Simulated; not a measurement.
# PdCoO2, PBE: a self-consistent calculation at fixed positions

Program: an electronic-structure code (development build), plane waves with its own PAW datasets. The cell matches entry 4515175 of the Crystallography Open Database, at 1.035 times its volume per atom.

## Input

Lengths are in Å, energies in eV and positions fractional. Keys for the starting density, mixing and convergence are left out.

```yaml
crystal:
  lattice:
    - [1.438959, 2.492348, 0.0]
    - [-1.438959, 2.492348, 0.0]
    - [0.0, -1.661566, 6.028961]
  atoms:
    - { symbol: Pd, position: [0.0, 0.0, 0.0] }
    - { symbol: Co, position: [0.5, 0.5, 0.5] }
    - { symbol: O, position: [0.11215, 0.11215, 0.33645] }
    - { symbol: O, position: [0.88785, 0.88785, 0.66355] }
kpoints:
  mp_grid: { grid: [7, 7, 3], shift: [0.5, 0.5, 0.0] }
magnetization:
  spin_polarized: false
scf:
  occupations: { method: fermi_dirac }
  lower_state_search: "off"
hamiltonian:
  pseudopotentials: { kind: paw }
  xc: pbe
basis:
  ecutwfc: 420
```

## Result

- Free energy: -13232.2927 eV per cell, -3308.0732 eV per atom (its zero depends on the PAW datasets)
- Energy extrapolated to zero smearing: -13232.2762 eV per cell
- Valence electrons: 47
- k-points at the start of the run: 44
- Spin: not polarised

Electrons near each atom are the smooth valence density's integral over a sphere (radii in Å: Pd 1.40, Co 1.39, O 0.95). The spheres may overlap, only waves up to 11 Å⁻¹ are summed, and the values aren't ionic charges.

| Atom | Electrons |
|---|---|
| Pd 1 | 17.29 |
| Co 2 | 17.69 |
| O 3 | 5.68 |
| O 4 | 5.68 |

Long-wave Fourier components of the smooth valence density, as its integral over the cell times exp(-iG·r), in electrons:

| h k l | d, Å | Re | Im |
|---|---|---|---|
| 0 0 1 | 6.029 | -5.28 | 0.00 |
| 0 0 2 | 3.014 | 20.1 | 0.00 |
| 0 1 0 | 2.469 | 4.20 | 0.00 |
| 1 0 0 | 2.469 | 4.20 | 0.00 |
| 1 1 -1 | 2.469 | 4.18 | 0.00 |
| 0 1 -1 | 2.403 | 21.5 | 0.00 |
| 1 0 -1 | 2.403 | 21.5 | 0.00 |
| 1 1 0 | 2.403 | 21.5 | 0.00 |
| 0 1 1 | 2.183 | 12.3 | 0.00 |
| 1 0 1 | 2.183 | 12.3 | 0.00 |
| 1 1 -2 | 2.183 | 12.3 | 0.00 |
| 0 1 -2 | 2.052 | -7.77 | 0.00 |
| 1 0 -2 | 2.052 | -7.77 | 0.00 |
| 1 1 1 | 2.052 | -7.79 | 0.00 |

This state isn't known to be the ground state.
